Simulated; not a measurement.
# Cu3VSe4O, a composed functional: a self-consistent calculation at fixed positions

Program: an electronic-structure code (development build), plane waves with its own PAW datasets. The cell is a crystal's, with a point defect. It was generated, and needn't be a real material.

## Input

Lengths are in Å, energies in eV and positions fractional. Keys for the starting density, mixing and convergence are left out.

```yaml
crystal:
  lattice:
    - [5.822065, -0.021084, 0.078072]
    - [-0.021084, 5.784086, 0.035696]
    - [0.078072, 0.035696, 5.743739]
  atoms:
    - { symbol: Cu, position: [0.995485, 0.48516, 0.511247] }
    - { symbol: Cu, position: [0.5022, 0.987629, 0.508069] }
    - { symbol: Cu, position: [0.501056, 0.499178, 0.007005] }
    - { symbol: V, position: [0.5053, 0.505969, 0.50541] }
    - { symbol: Se, position: [0.26923, 0.256489, 0.254676] }
    - { symbol: Se, position: [0.264802, 0.754276, 0.742128] }
    - { symbol: Se, position: [0.741969, 0.736453, 0.254667] }
    - { symbol: Se, position: [0.756118, 0.250559, 0.757597] }
    - { symbol: O, position: [0.130865, 0.821025, 0.170848] }
kpoints:
  mp_grid: { grid: [3, 3, 3], shift: [0.0, 0.0, 0.5] }
magnetization:
  spin_polarized: false
scf:
  occupations: { method: fermi_dirac }
  lower_state_search: "off"
hamiltonian:
  pseudopotentials: { kind: paw }
  xc: { exchange: { slater: 0.77, rpbe: 0.23 }, correlation: lyp }
basis:
  ecutwfc: 420
```

## Result

- Free energy: -44551.8578 eV per cell, -4950.2064 eV per atom (its zero depends on the PAW datasets)
- Energy extrapolated to zero smearing: -44551.7417 eV per cell
- Valence electrons: 140
- k-points at the start of the run: 14
- Spin: not polarised

Electrons near each atom are the smooth valence density's integral over a sphere (radii in Å: Cu 1.40, V 1.40, Se 1.40, O 0.95). The spheres may overlap, only waves up to 11 Å⁻¹ are summed, and the values aren't ionic charges.

| Atom | Electrons |
|---|---|
| Cu 1 | 18.44 |
| Cu 2 | 18.54 |
| Cu 3 | 18.53 |
| V 4 | 12.20 |
| Se 5 | 14.96 |
| Se 6 | 15.00 |
| Se 7 | 15.00 |
| Se 8 | 14.95 |
| O 9 | 5.25 |

Long-wave Fourier components of the smooth valence density, as its integral over the cell times exp(-iG·r), in electrons:

| h k l | d, Å | Re | Im |
|---|---|---|---|
| 1 0 0 | 5.820 | -28.1 | -2.76 |
| 0 1 0 | 5.784 | -27.7 | 5.02 |
| 0 0 1 | 5.742 | -26.8 | -3.18 |
| 1 0 1 | 4.144 | -7.82 | -2.33 |
| 1 -1 0 | 4.118 | -8.11 | -2.52 |
| 0 1 1 | 4.101 | -1.22 | 0.75 |
| 1 1 0 | 4.087 | -1.02 | -3.97 |
| 0 1 -1 | 4.050 | -9.28 | 0.73 |
| 1 0 -1 | 4.033 | -1.06 | -0.59 |
| 1 1 1 | 3.374 | 43.0 | 44.0 |
| 1 -1 1 | 3.363 | 28.7 | -51.6 |
| 1 -1 -1 | 3.330 | 41.4 | 42.0 |
| 1 1 -1 | 3.287 | 35.5 | -35.1 |
| 2 0 0 | 2.910 | 8.79 | -0.37 |

This state isn't known to be the ground state.
